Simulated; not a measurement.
# Ir4Pr2, r2SCAN: a self-consistent calculation at fixed positions

Program: an electronic-structure code (development build), plane waves with its own PAW datasets. The cell is a known structure type with other elements put in, at an estimated volume. It was generated, and needn't be a real material.

## Input

Lengths are in Å, energies in eV and positions fractional. Keys for the starting density, mixing and convergence are left out.

```yaml
crystal:
  lattice:
    - [0.0, 3.912384, 3.912384]
    - [3.912384, 0.0, 3.912384]
    - [3.912384, 3.912384, 0.0]
  atoms:
    - { symbol: Ir, position: [0.625, 0.625, 0.625], spin: 1.0 }
    - { symbol: Ir, position: [0.125, 0.625, 0.625], spin: 1.0 }
    - { symbol: Ir, position: [0.625, 0.625, 0.125], spin: 1.0 }
    - { symbol: Ir, position: [0.625, 0.125, 0.625], spin: 1.0 }
    - { symbol: Pr, position: [0.0, 0.0, 0.0], spin: 2.0 }
    - { symbol: Pr, position: [0.25, 0.25, 0.25], spin: 2.0 }
kpoints:
  mp_grid: { grid: [4, 4, 4], shift: [0.0, 0.0, 0.0] }
magnetization:
  spin_polarized: true
scf:
  occupations: { method: fermi_dirac, width: 0.0737 }
hamiltonian:
  pseudopotentials: { kind: paw }
  xc: r2scan
basis:
  ecutwfc: 500
```

## Result

- Free energy: -61696.7980 eV per cell, -10282.7997 eV per atom (its zero depends on the PAW datasets)
- Energy extrapolated to zero smearing: -61696.7543 eV per cell
- Valence electrons: 94
- k-points at the start of the run: 36 (the crystal's symmetry wasn't imposed)
- Spin: collinear
- Total spin moment of the cell: about 3.9 μB

Electrons near each atom are the smooth valence density's integral over a sphere (radii in Å: Ir 1.40, Pr 1.40). The spheres may overlap, only waves up to 11 Å⁻¹ are summed, and the values aren't ionic charges. The spin moments are the program's own, from other spheres that don't overlap.

| Atom | Electrons | Spin moment, μB |
|---|---|---|
| Ir 1 | 15.97 | -0.15 |
| Ir 2 | 15.97 | -0.12 |
| Ir 3 | 15.97 | -0.15 |
| Ir 4 | 15.97 | -0.12 |
| Pr 5 | 10.46 | 2.11 |
| Pr 6 | 10.46 | 2.11 |

Long-wave Fourier components of the smooth valence density, as its integral over the cell times exp(-iG·r), in electrons:

| h k l | d, Å | Re | Im |
|---|---|---|---|
| 0 0 1 | 4.518 | -10.2 | 10.2 |
| 0 1 0 | 4.518 | -10.2 | 10.2 |
| 1 0 0 | 4.518 | -10.2 | 10.2 |
| 1 1 1 | 4.518 | -10.2 | -10.2 |
| 1 2 1 | 2.767 | 9.71 | -0.01 |
| 2 1 1 | 2.767 | 9.71 | -0.01 |
| 0 1 -1 | 2.767 | 9.71 | 0.01 |
| 1 0 -1 | 2.767 | 9.71 | 0.01 |
| 1 1 2 | 2.767 | 9.73 | -0.01 |
| 1 -1 0 | 2.767 | 9.71 | 0.00 |
| 0 1 2 | 2.359 | 14.3 | 14.3 |
| 0 2 1 | 2.359 | 14.3 | 14.3 |
| 1 0 2 | 2.359 | 14.3 | 14.3 |
| 1 1 -1 | 2.359 | 14.3 | -14.3 |

This state isn't known to be the ground state. An open f shell has many self-consistent states, and a run often ends in a higher one.
